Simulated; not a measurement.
# F6TiMn, PBE with spin-orbit coupling: a self-consistent calculation at fixed positions

Program: an electronic-structure code (development build), plane waves with its own PAW datasets. The cell is a known structure type with other elements put in, at an estimated volume. It was generated, and needn't be a real material.

## Input

Lengths are in Å, energies in eV and positions fractional. Keys for the starting density, mixing and convergence are left out.

```yaml
crystal:
  lattice:
    - [5.023544, 0.0, 0.0]
    - [-2.511772, 4.35052, 0.0]
    - [0.0, -2.900343, 4.512143]
  atoms:
    - { symbol: F, position: [0.421, 0.23, 0.249] }
    - { symbol: F, position: [0.019, 0.44, 0.249] }
    - { symbol: F, position: [0.809, 0.828, 0.249] }
    - { symbol: F, position: [0.579, 0.77, 0.751] }
    - { symbol: F, position: [0.981, 0.56, 0.751] }
    - { symbol: F, position: [0.191, 0.172, 0.751] }
    - { symbol: Ti, position: [0.5, 0.0, 0.5], spin: 1, spin_axis: [1.0, 0.0, 0.0] }
    - { symbol: Mn, position: [0.0, 0.0, 0.0], spin: 4.5, spin_axis: [1.0, 0.0, 0.0] }
kpoints:
  mp_grid: { grid: [4, 5, 4], shift: [0.5, 0.0, 0.5] }
magnetization:
  noncollinear: true
  spin_orbit: true
scf:
  occupations: { method: fermi_dirac }
hamiltonian:
  pseudopotentials: { kind: paw_fr }
  xc: pbe
basis:
  ecutwfc: 420
```

## Result

- Free energy: -11252.1625 eV per cell, -1406.5203 eV per atom (its zero depends on the PAW datasets)
- Energy extrapolated to zero smearing: -11252.0788 eV per cell
- Valence electrons: 69
- k-points at the start of the run: 40
- Spin: spinor wavefunctions
- Total spin moment of the cell: about (5.0, 0.0, 0.0) μB

Electrons near each atom are the smooth valence density's integral over a sphere (radii in Å: F 0.96, Ti 1.40, Mn 1.40). The spheres may overlap, only waves up to 11 Å⁻¹ are summed, and the values aren't ionic charges. The spin moments are the program's own, under a smooth weight round each atom that overlaps its neighbours', so an atom can show some of a neighbour's spin and they needn't add up to the total.

| Atom | Electrons | Spin moment (x, y, z), μB |
|---|---|---|
| F 1 | 6.68 | 0.21, 0.00, 0.00 |
| F 2 | 6.68 | 0.21, 0.00, 0.00 |
| F 3 | 6.68 | 0.21, 0.00, 0.00 |
| F 4 | 6.68 | 0.21, 0.00, 0.00 |
| F 5 | 6.68 | 0.21, 0.00, 0.00 |
| F 6 | 6.68 | 0.21, 0.00, 0.00 |
| Ti 7 | 10.26 | 1.08, 0.00, 0.00 |
| Mn 8 | 15.18 | 3.27, 0.00, 0.00 |

Long-wave Fourier components of the smooth valence density, as its integral over the cell times exp(-iG·r), in electrons:

| h k l | d, Å | Re | Im |
|---|---|---|---|
| 0 0 1 | 4.512 | 3.42 | 0.00 |
| 0 1 -1 | 4.142 | 9.08 | 0.00 |
| 1 0 0 | 4.142 | 9.08 | 0.00 |
| 1 -1 0 | 4.142 | 9.08 | 0.00 |
| 0 1 0 | 3.660 | 15.3 | 0.00 |
| 1 0 -1 | 3.660 | 15.3 | 0.00 |
| 1 -1 1 | 3.660 | 15.3 | 0.00 |
| 1 0 1 | 2.671 | 19.4 | 0.00 |
| 1 -1 -1 | 2.671 | 19.4 | 0.00 |
| 0 1 -2 | 2.671 | 19.4 | 0.00 |
| 1 1 -1 | 2.512 | 2.31 | 0.00 |
| 1 -2 1 | 2.512 | 2.31 | 0.00 |
| 2 -1 0 | 2.512 | 2.31 | 0.00 |
| 0 1 1 | 2.299 | -1.65 | 0.00 |

This state isn't known to be the ground state.
